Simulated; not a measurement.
# Gd6Si10, a composed functional: a self-consistent calculation at fixed positions

Program: an electronic-structure code (development build), plane waves with its own PAW datasets. The cell is a known structure type with other elements put in, at an estimated volume. It was generated, and needn't be a real material.

## Input

Lengths are in Å, energies in eV and positions fractional. Keys for the starting density, mixing and convergence are left out.

```yaml
crystal:
  lattice:
    - [6.830173, 0.0, 0.0]
    - [-3.415087, 5.915107, 0.0]
    - [0.0, 0.0, 8.376181]
  atoms:
    - { symbol: Gd, position: [0.3313, 0.0, 0.0] }
    - { symbol: Gd, position: [0.6687, 0.6687, 0.5] }
    - { symbol: Gd, position: [0.0, 0.3313, 0.0] }
    - { symbol: Gd, position: [0.3313, 0.0, 0.5] }
    - { symbol: Gd, position: [0.6687, 0.6687, 0.0] }
    - { symbol: Gd, position: [0.0, 0.3313, 0.5] }
    - { symbol: Si, position: [0.3946, 0.3318, 0.25] }
    - { symbol: Si, position: [0.9372, 0.6054, 0.25] }
    - { symbol: Si, position: [0.6682, 0.0628, 0.25] }
    - { symbol: Si, position: [0.3318, 0.3946, 0.75] }
    - { symbol: Si, position: [0.6054, 0.9372, 0.75] }
    - { symbol: Si, position: [0.0628, 0.6682, 0.75] }
    - { symbol: Si, position: [0.3333, 0.6667, 0.25] }
    - { symbol: Si, position: [0.6667, 0.3333, 0.75] }
    - { symbol: Si, position: [0.0, 0.0, 0.25] }
    - { symbol: Si, position: [0.0, 0.0, 0.75] }
kpoints:
  mp_grid: { grid: [3, 3, 2], shift: [0.0, 0.0, 0.5] }
magnetization:
  spin_polarized: false
scf:
  occupations: { method: fermi_dirac }
  lower_state_search: standard
hamiltonian:
  pseudopotentials: { kind: paw }
  xc: { exchange: r2scan, correlation: pbesol }
basis:
  ecutwfc: 500
```

## Result

- Free energy: -62521.0055 eV per cell, -3907.5628 eV per atom (its zero depends on the PAW datasets)
- Energy extrapolated to zero smearing: -62520.6405 eV per cell
- Valence electrons: 148
- k-points at the start of the run: 4
- Spin: not polarised

Electrons near each atom are the smooth valence density's integral over a sphere (radii in Å: Gd 1.40, Si 1.40). The spheres may overlap, only waves up to 11 Å⁻¹ are summed, and the values aren't ionic charges.

| Atom | Electrons |
|---|---|
| Gd 1 | 15.87 |
| Gd 2 | 15.87 |
| Gd 3 | 15.87 |
| Gd 4 | 15.87 |
| Gd 5 | 15.87 |
| Gd 6 | 15.87 |
| Si 7 | 3.34 |
| Si 8 | 3.34 |
| Si 9 | 3.34 |
| Si 10 | 3.34 |
| Si 11 | 3.34 |
| Si 12 | 3.34 |
| Si 13 | 3.42 |
| Si 14 | 3.42 |
| Si 15 | 3.44 |
| Si 16 | 3.44 |

Long-wave Fourier components of the smooth valence density, as its integral over the cell times exp(-iG·r), in electrons:

| h k l | d, Å | Re | Im |
|---|---|---|---|
| 0 1 0 | 5.915 | 1.47 | 0.00 |
| 1 0 0 | 5.915 | 1.47 | 0.00 |
| 1 -1 0 | 5.915 | 1.46 | 0.00 |
| 0 1 1 | 4.832 | 1.05 | 0.00 |
| 0 1 -1 | 4.832 | -1.05 | 0.00 |
| 1 0 1 | 4.832 | -1.05 | 0.00 |
| 1 0 -1 | 4.832 | 1.05 | 0.00 |
| 1 -1 1 | 4.832 | 1.05 | 0.00 |
| 1 -1 -1 | 4.832 | -1.05 | 0.00 |
| 0 0 2 | 4.188 | 58.4 | 0.00 |
| 0 1 2 | 3.418 | 0.13 | 0.00 |
| 0 1 -2 | 3.418 | 0.13 | 0.00 |
| 1 0 2 | 3.418 | 0.13 | 0.00 |
| 1 0 -2 | 3.418 | 0.13 | 0.00 |

This state isn't known to be the ground state.
